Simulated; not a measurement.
# N11Cr4Rb4Se, a composed functional: a self-consistent calculation at fixed positions

Program: an electronic-structure code (development build), plane waves with its own PAW datasets. The cell is a crystal's, with a point defect. It was generated, and needn't be a real material.

## Input

Lengths are in Å, energies in eV and positions fractional. Keys for the starting density, mixing and convergence are left out.

```yaml
crystal:
  lattice:
    - [-6.101223, 0.031149, 8.049563]
    - [3.127332, -3.047869, 4.070914]
    - [3.130898, 3.086149, 4.097105]
  atoms:
    - { symbol: "N", position: [0.139365, 0.543177, 0.665264] }
    - { symbol: "N", position: [0.600805, 0.132617, 0.108891] }
    - { symbol: "N", position: [0.363886, 0.887474, 0.908143] }
    - { symbol: "N", position: [0.871892, 0.397466, 0.381743] }
    - { symbol: Cr, position: [0.027586, 0.451588, 0.500635] }
    - { symbol: Cr, position: [0.481404, 0.994333, 0.007135] }
    - { symbol: Cr, position: [0.225977, 0.715261, 0.781034] }
    - { symbol: Cr, position: [0.715813, 0.230498, 0.290427] }
    - { symbol: Rb, position: [0.115545, 0.133331, 0.138859] }
    - { symbol: Rb, position: [0.63382, 0.68571, 0.590172] }
    - { symbol: Rb, position: [0.391387, 0.322972, 0.3782] }
    - { symbol: Rb, position: [0.871048, 0.882963, 0.861582] }
    - { symbol: Se, position: [0.391711, 0.881362, 0.378563] }
    - { symbol: "N", position: [0.873651, 0.384759, 0.885394] }
    - { symbol: "N", position: [0.364633, 0.39877, 0.892701] }
    - { symbol: "N", position: [0.863249, 0.869549, 0.404668] }
    - { symbol: "N", position: [0.111878, 0.602911, 0.151809] }
    - { symbol: "N", position: [0.642427, 0.102692, 0.602092] }
    - { symbol: "N", position: [0.145337, 0.077601, 0.622814] }
    - { symbol: "N", position: [0.643495, 0.589175, 0.158828] }
kpoints:
  mp_grid: { grid: [2, 4, 4], shift: [0.5, 0.5, 0.5] }
magnetization:
  spin_polarized: false
scf:
  occupations: { method: fermi_dirac }
  lower_state_search: "off"
hamiltonian:
  pseudopotentials: { kind: paw }
  xc: { exchange: r2scan, correlation: pbe }
basis:
  ecutwfc: 500
```

## Result

- Free energy: -36328.8242 eV per cell, -1816.4412 eV per atom (its zero depends on the PAW datasets)
- Energy extrapolated to zero smearing: -36328.5496 eV per cell
- Valence electrons: 163
- k-points at the start of the run: 16
- Spin: not polarised

Electrons near each atom are the smooth valence density's integral over a sphere (radii in Å: N 1.02, Cr 1.40, Rb 1.40, Se 1.40). The spheres may overlap, only waves up to 11 Å⁻¹ are summed, and the values aren't ionic charges.

| Atom | Electrons |
|---|---|
| N 1 | 4.63 |
| N 2 | 4.61 |
| N 3 | 4.65 |
| N 4 | 4.43 |
| Cr 5 | 13.62 |
| Cr 6 | 14.23 |
| Cr 7 | 13.80 |
| Cr 8 | 14.11 |
| Rb 9 | 7.57 |
| Rb 10 | 7.62 |
| Rb 11 | 7.63 |
| Rb 12 | 7.54 |
| Se 13 | 15.43 |
| N 14 | 4.32 |
| N 15 | 4.49 |
| N 16 | 4.38 |
| N 17 | 4.57 |
| N 18 | 4.76 |
| N 19 | 4.58 |
| N 20 | 4.50 |

Long-wave Fourier components of the smooth valence density, as its integral over the cell times exp(-iG·r), in electrons:

| h k l | d, Å | Re | Im |
|---|---|---|---|
| 1 0 0 | 9.739 | -9.51 | -9.08 |
| 0 0 1 | 5.231 | -9.46 | -8.91 |
| 0 1 0 | 5.203 | 8.36 | 1.83 |
| 1 1 1 | 4.987 | -5.59 | 8.59 |
| 0 1 1 | 4.961 | -6.86 | -5.05 |
| 1 0 1 | 4.912 | 3.75 | 8.81 |
| 1 1 0 | 4.872 | -10.1 | -4.29 |
| 2 0 0 | 4.869 | 0.60 | -0.20 |
| 1 0 -1 | 4.355 | -26.4 | -15.1 |
| 1 -1 0 | 4.351 | -45.2 | 4.44 |
| 2 1 1 | 4.054 | 43.8 | 4.40 |
| 1 -1 -1 | 4.011 | 9.56 | -13.3 |
| 2 0 1 | 3.850 | 3.94 | -4.89 |
| 2 1 0 | 3.823 | -4.58 | 8.81 |

This state isn't known to be the ground state.
